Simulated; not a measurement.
# NbPt3, PBE: a self-consistent calculation at fixed positions

Program: an electronic-structure code (development build), plane waves with its own PAW datasets. The cell is a known structure type with other elements put in, then strained and with its atoms displaced. It was generated, and needn't be a real material.

## Input

Lengths are in Å, energies in eV and positions fractional. Keys for the starting density, mixing and convergence are left out.

```yaml
crystal:
  lattice:
    - [-0.04532, 3.805553, 0.001213]
    - [3.89419, -0.04532, 0.002738]
    - [1.921653, 1.878884, -3.892341]
  atoms:
    - { symbol: Nb, position: [0.942214, 0.018465, 0.984921] }
    - { symbol: Pt, position: [0.714486, 0.18773, 0.514459] }
    - { symbol: Pt, position: [0.281065, 0.781564, 0.491093] }
    - { symbol: Pt, position: [0.428062, 0.444126, 0.027241] }
kpoints:
  mp_grid: { grid: [5, 5, 5], shift: [0.0, 0.0, 0.5] }
magnetization:
  spin_polarized: false
scf:
  occupations: { method: fermi_dirac }
  lower_state_search: "off"
hamiltonian:
  pseudopotentials: { kind: paw }
  xc: pbe
basis:
  ecutwfc: 420
```

## Result

- Free energy: -42121.4869 eV per cell, -10530.3717 eV per atom (its zero depends on the PAW datasets)
- Energy extrapolated to zero smearing: -42121.4523 eV per cell
- Valence electrons: 67
- k-points at the start of the run: 63
- Spin: not polarised

Electrons near each atom are the smooth valence density's integral over a sphere (radii in Å: Nb 1.40, Pt 1.40). The spheres may overlap, only waves up to 11 Å⁻¹ are summed, and the values aren't ionic charges.

| Atom | Electrons |
|---|---|
| Nb 1 | 11.75 |
| Pt 2 | 17.57 |
| Pt 3 | 17.61 |
| Pt 4 | 17.48 |

Long-wave Fourier components of the smooth valence density, as the integral over the cell of the density times exp(-iG·r), in electrons:

| h k l | d, Å | Re | Im |
|---|---|---|---|
| 0 0 1 | 3.894 | -4.72 | -0.96 |
| 0 1 0 | 3.485 | 3.40 | -4.49 |
| 0 1 1 | 3.481 | -9.56 | -2.83 |
| 1 0 0 | 3.420 | -8.70 | -2.59 |
| 1 0 1 | 3.418 | -1.43 | 0.05 |
| 1 -1 0 | 2.754 | -4.45 | 5.49 |
| 1 1 1 | 2.690 | -4.16 | 6.10 |
| 1 -1 1 | 2.249 | 26.6 | 0.41 |
| 1 -1 -1 | 2.248 | 26.9 | 2.75 |
| 1 1 0 | 2.215 | 22.6 | 7.93 |
| 1 1 2 | 2.212 | 24.7 | 6.25 |
| 0 1 -1 | 2.161 | -7.34 | -5.18 |
| 0 1 2 | 2.159 | -0.92 | 0.33 |
| 1 0 -1 | 2.145 | 2.21 | -2.96 |

This state isn't known to be the ground state.
